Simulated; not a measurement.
# Cs2Cl4Pd2, PBEsol with spin-orbit coupling: a self-consistent calculation at fixed positions

Program: an electronic-structure code (development build), plane waves with its own PAW datasets. The cell is a known structure type with other elements put in, at an estimated volume. It was generated, and needn't be a real material.

## Input

Lengths are in Å, energies in eV and positions fractional. Keys for the starting density, mixing and convergence are left out.

```yaml
crystal:
  lattice:
    - [4.34380922, 0.0, 0.0]
    - [2.17190461, -9.53411207, 0.0]
    - [0.0, 0.0, -5.64627677]
  atoms:
    - { symbol: Cs, position: [0.583, 0.834, 0.75] }
    - { symbol: Cs, position: [0.417, 0.166, 0.25] }
    - { symbol: Cl, position: [0.2199, 0.5602, 0.75] }
    - { symbol: Cl, position: [0.7801, 0.4398, 0.25] }
    - { symbol: Pd, position: [0.8001, 0.3998, 0.75], spin: 1, spin_axis: [0.0, 0.0, -1.0] }
    - { symbol: Pd, position: [0.1999, 0.6002, 0.25], spin: 1, spin_axis: [0.0, 0.0, -1.0] }
    - { symbol: Cl, position: [0.9295, 0.141, 0.75] }
    - { symbol: Cl, position: [0.0705, 0.859, 0.25] }
kpoints:
  mp_grid: { grid: [4, 2, 3], shift: [0.5, 0.5, 0.0] }
magnetization:
  noncollinear: true
  spin_orbit: true
scf:
  occupations: { method: gaussian, width: 0.1267 }
hamiltonian:
  pseudopotentials: { kind: paw_fr }
  xc: pbesol
basis:
  ecutwfc: 420
```

## Result

- Free energy: -29247.6005 eV per cell, -3655.9501 eV per atom (its zero depends on the PAW datasets)
- Energy extrapolated to zero smearing: -29247.5860 eV per cell
- Valence electrons: 82
- k-points at the start of the run: 8
- Spin: spinor wavefunctions
- Total spin moment of the cell: about (0.0, 0.0, -1.9) μB

Electrons near each atom are the smooth valence density's integral over a sphere (radii in Å: Cs 1.40, Cl 1.28, Pd 1.40). The spheres may overlap, only waves up to 11 Å⁻¹ are summed, and the values aren't ionic charges. The spin moments are the program's own, under a smooth weight round each atom that overlaps its neighbours', so an atom can show some of a neighbour's spin and they needn't add up to the total.

| Atom | Electrons | Spin moment (x, y, z), μB |
|---|---|---|
| Cs 1 | 6.68 | 0.00, 0.00, 0.00 |
| Cs 2 | 6.68 | 0.00, 0.00, 0.00 |
| Cl 3 | 6.13 | 0.00, 0.00, -0.15 |
| Cl 4 | 6.13 | 0.00, 0.00, -0.15 |
| Pd 5 | 16.95 | 0.00, 0.00, -0.63 |
| Pd 6 | 16.95 | 0.00, 0.00, -0.63 |
| Cl 7 | 6.19 | 0.00, 0.00, -0.04 |
| Cl 8 | 6.19 | 0.00, 0.00, -0.04 |

Long-wave Fourier components of the smooth valence density, as its integral over the cell times exp(-iG·r), in electrons:

| h k l | d, Å | Re | Im |
|---|---|---|---|
| 0 1 0 | 9.534 | -23.6 | 0.00 |
| 0 1 1 | 4.858 | 12.4 | 0.00 |
| 0 1 -1 | 4.858 | -12.4 | 0.00 |
| 0 2 0 | 4.767 | 9.25 | 0.00 |
| 1 0 0 | 4.235 | 11.2 | 0.00 |
| 1 1 0 | 4.235 | 11.2 | 0.00 |
| 0 2 1 | 3.643 | -17.7 | 0.00 |
| 0 2 -1 | 3.643 | 17.7 | 0.00 |
| 1 2 0 | 3.586 | -23.8 | 0.00 |
| 1 -1 0 | 3.586 | -23.8 | 0.00 |
| 1 0 1 | 3.388 | -23.3 | 0.00 |
| 1 0 -1 | 3.388 | 23.3 | 0.00 |
| 1 1 1 | 3.388 | 23.3 | 0.00 |
| 1 1 -1 | 3.388 | -23.3 | 0.00 |

This state isn't known to be the ground state.
